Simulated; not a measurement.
# Ca2O4H4, PBE: a self-consistent calculation at fixed positions

Program: an electronic-structure code (development build), plane waves with its own PAW datasets. The cell is strained, with displaced atoms. It was generated, and needn't be a real material.

## Input

Lengths are in Å, energies in eV and positions fractional. Keys for the starting density, mixing and convergence are left out.

```yaml
crystal:
  lattice:
    - [1.790934, 3.057252, -4.840213]
    - [-1.779365, 3.048667, -0.001208]
    - [1.776688, 3.045216, 4.827368]
  atoms:
    - { symbol: Ca, position: [0.99419, 0.002254, 0.999963] }
    - { symbol: Ca, position: [0.502119, 0.99683, 0.505806] }
    - { symbol: O, position: [0.054689, 0.324978, 0.284698] }
    - { symbol: O, position: [0.544716, 0.331723, 0.779559] }
    - { symbol: O, position: [0.457552, 0.663021, 0.218607] }
    - { symbol: O, position: [0.954702, 0.670735, 0.714992] }
    - { symbol: H, position: [0.454684, 0.331552, 0.878634] }
    - { symbol: H, position: [0.954097, 0.331397, 0.380702] }
    - { symbol: H, position: [0.049189, 0.667567, 0.626485] }
    - { symbol: H, position: [0.546309, 0.654787, 0.119516] }
kpoints:
  mp_grid: { grid: [4, 6, 4], shift: [0.5, 0.0, 0.0] }
magnetization:
  spin_polarized: false
scf:
  occupations: { method: fermi_dirac }
  lower_state_search: "off"
hamiltonian:
  pseudopotentials: { kind: paw }
  xc: pbe
basis:
  ecutwfc: 420
```

## Result

- Free energy: -5975.4065 eV per cell, -597.5406 eV per atom (its zero depends on the PAW datasets)
- Energy extrapolated to zero smearing: -5975.4065 eV per cell
- Valence electrons: 48
- k-points at the start of the run: 48
- Spin: not polarised

Electrons near each atom are the smooth valence density's integral over a sphere (radii in Å: Ca 1.40, O 0.95, H 0.66). The spheres may overlap, only waves up to 11 Å⁻¹ are summed, and the values aren't ionic charges.

| Atom | Electrons |
|---|---|
| Ca 1 | 8.63 |
| Ca 2 | 8.66 |
| O 3 | 5.88 |
| O 4 | 5.93 |
| O 5 | 5.91 |
| O 6 | 5.95 |
| H 7 | 1.21 |
| H 8 | 1.10 |
| H 9 | 1.30 |
| H 10 | 1.23 |

Long-wave Fourier components of the smooth valence density, as its integral over the cell times exp(-iG·r), in electrons:

| h k l | d, Å | Re | Im |
|---|---|---|---|
| 1 0 0 | 5.202 | -0.15 | 0.14 |
| 0 0 1 | 5.184 | -0.29 | 0.32 |
| 1 0 -1 | 4.834 | 14.7 | 0.37 |
| 1 1 0 | 3.317 | 0.08 | 0.30 |
| 0 1 1 | 3.315 | -0.17 | 0.08 |
| 1 0 1 | 3.079 | 1.61 | 0.09 |
| 0 1 0 | 3.075 | 1.44 | -0.12 |
| 1 1 1 | 3.050 | 0.52 | -0.06 |
| 2 0 -1 | 2.860 | 0.43 | 0.17 |
| 2 0 0 | 2.601 | 25.2 | -0.28 |
| 1 -1 -1 | 2.596 | -4.98 | 0.83 |
| 1 1 -1 | 2.593 | 25.1 | 0.27 |
| 0 0 2 | 2.592 | -5.08 | -0.47 |
| 2 1 0 | 2.582 | -4.56 | 0.59 |

This state isn't known to be the ground state.
